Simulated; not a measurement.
# Ti2O4, a composed functional: a self-consistent calculation at fixed positions

Program: an electronic-structure code (development build), plane waves with its own PAW datasets. The cell is strained, with displaced atoms. It was generated, and needn't be a real material.

## Input

Lengths are in Å, energies in eV and positions fractional. Keys for the starting density, mixing and convergence are left out.

```yaml
crystal:
  lattice:
    - [-1.8645822, 1.90126957, 4.75739711]
    - [1.8868834, -1.81370494, 4.73145644]
    - [1.88151213, 1.83063487, -4.72259224]
  atoms:
    - { symbol: Ti, position: [0.96728083, 0.99455844, 0.96766537] }
    - { symbol: Ti, position: [0.75333796, 0.24890588, 0.50497317] }
    - { symbol: O, position: [0.17899448, 0.18232024, 0.99470589] }
    - { symbol: O, position: [0.93175762, 0.42618116, 0.50154104] }
    - { symbol: O, position: [0.5764599, 0.07920892, 0.52060721] }
    - { symbol: O, position: [0.81335081, 0.82090459, 0.98753717] }
kpoints:
  mp_grid: { grid: [3, 3, 4], shift: [0, 0, 0] }
magnetization:
  spin_polarized: false
scf:
  occupations: { method: fermi_dirac, width: 0.092 }
hamiltonian:
  pseudopotentials: { kind: paw }
  xc:
    exchange: pbe
    correlation: pbe
    exx: { coeff: 0.111, omega: 0.274 }
basis:
  ecutwfc: 420
```

## Result

The hybrid ran on the mesh above. Its free energy and density were then corrected to a 5×5×7 mesh, by adding the change that a PBE run showed between the two meshes.

- Free energy: -7272.7666 eV per cell, -1212.1278 eV per atom (its zero depends on the PAW datasets)
- Valence electrons: 48
- k-points at the start of the run: 19
- Spin: not polarised

Electrons near each atom are the smooth valence density's integral over a sphere (radii in Å: Ti 1.40, O 0.95). The spheres may overlap, only waves up to 11 Å⁻¹ are summed, and the values aren't ionic charges.

| Atom | Electrons |
|---|---|
| Ti 1 | 13.13 |
| Ti 2 | 12.97 |
| O 3 | 5.90 |
| O 4 | 5.93 |
| O 5 | 5.94 |
| O 6 | 5.97 |

Long-wave Fourier components of the smooth valence density, as its integral over the cell times exp(-iG·r), in electrons:

| h k l | d, Å | Re | Im |
|---|---|---|---|
| 1 1 -1 | 4.744 | 0.04 | 0.67 |
| 0 1 0 | 3.508 | 12.1 | -12.3 |
| 1 0 -1 | 3.497 | 12.4 | -11.9 |
| 1 0 0 | 3.494 | 12.1 | 14.0 |
| 0 1 -1 | 3.451 | 11.6 | 10.2 |
| 0 0 1 | 2.663 | -0.10 | 2.60 |
| 1 -1 0 | 2.640 | -0.09 | 1.67 |
| 2 1 -1 | 2.435 | -1.72 | 3.16 |
| 1 2 -1 | 2.428 | -1.62 | -0.82 |
| 2 1 -2 | 2.417 | -1.18 | -0.65 |
| 1 2 -2 | 2.391 | -1.85 | 1.52 |
| 2 2 -2 | 2.372 | 8.74 | 0.66 |
| 1 1 0 | 2.339 | 2.13 | 1.43 |
| 2 0 -1 | 2.316 | 1.71 | 1.09 |

This state isn't known to be the ground state.
